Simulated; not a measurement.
# PbVO3, a composed functional: a self-consistent calculation at fixed positions

Program: an electronic-structure code (development build), plane waves with its own PAW datasets. The cell is a known structure type with other elements put in, at an estimated volume. It was generated, and needn't be a real material.

## Input

Lengths are in Å, energies in eV and positions fractional. Keys for the starting density, mixing and convergence are left out.

```yaml
crystal:
  lattice:
    - [3.974808, 0.0, 0.0]
    - [0.0, 3.974808, 0.0]
    - [0.0, 0.0, 3.974808]
  atoms:
    - { symbol: Pb, position: [0.0, 0.0, 0.0] }
    - { symbol: V, position: [0.5, 0.5, 0.5] }
    - { symbol: O, position: [0.0, 0.5, 0.5] }
    - { symbol: O, position: [0.5, 0.0, 0.5] }
    - { symbol: O, position: [0.5, 0.5, 0.0] }
kpoints:
  mp_grid: { grid: [3, 3, 3], shift: [0, 0, 0] }
magnetization:
  spin_polarized: false
scf:
  occupations: { method: fermi_dirac, width: 0.0571 }
hamiltonian:
  pseudopotentials: { kind: paw }
  xc: { preset: r2scan0, exx: 0.098 }
basis:
  ecutwfc: 500
```

## Result

The hybrid ran on the mesh above. Its free energy and density were then corrected to a 5×5×5 mesh, by adding the change that an r2SCAN run showed between the two meshes.

- Free energy: -16543.1045 eV per cell, -3308.6209 eV per atom (its zero depends on the PAW datasets)
- Valence electrons: 45
- k-points at the start of the run: 4
- Spin: not polarised

Electrons near each atom are the smooth valence density's integral over a sphere (radii in Å: Pb 1.40, V 1.40, O 0.95). The spheres may overlap, only waves up to 11 Å⁻¹ are summed, and the values aren't ionic charges.

| Atom | Electrons |
|---|---|
| Pb 1 | 11.73 |
| V 2 | 12.81 |
| O 3 | 5.69 |
| O 4 | 5.69 |
| O 5 | 5.69 |

Long-wave Fourier components of the smooth valence density, as the integral over the cell of the density times exp(-iG·r), in electrons:

| h k l | d, Å | Re | Im |
|---|---|---|---|
| 0 0 1 | 3.975 | -5.39 | 0.00 |
| 0 1 0 | 3.975 | -5.39 | 0.00 |
| 1 0 0 | 3.975 | -5.39 | 0.00 |
| 0 1 1 | 2.811 | 10.4 | 0.00 |
| 0 1 -1 | 2.811 | 10.4 | 0.00 |
| 1 0 1 | 2.811 | 10.4 | 0.00 |
| 1 0 -1 | 2.811 | 10.4 | 0.00 |
| 1 1 0 | 2.811 | 10.4 | 0.00 |
| 1 -1 0 | 2.811 | 10.4 | 0.00 |
| 1 1 1 | 2.295 | 9.67 | 0.00 |
| 1 1 -1 | 2.295 | 9.67 | 0.00 |
| 1 -1 1 | 2.295 | 9.67 | 0.00 |
| 1 -1 -1 | 2.295 | 9.67 | 0.00 |
| 0 0 2 | 1.987 | 18.8 | 0.00 |

This state isn't known to be the ground state.
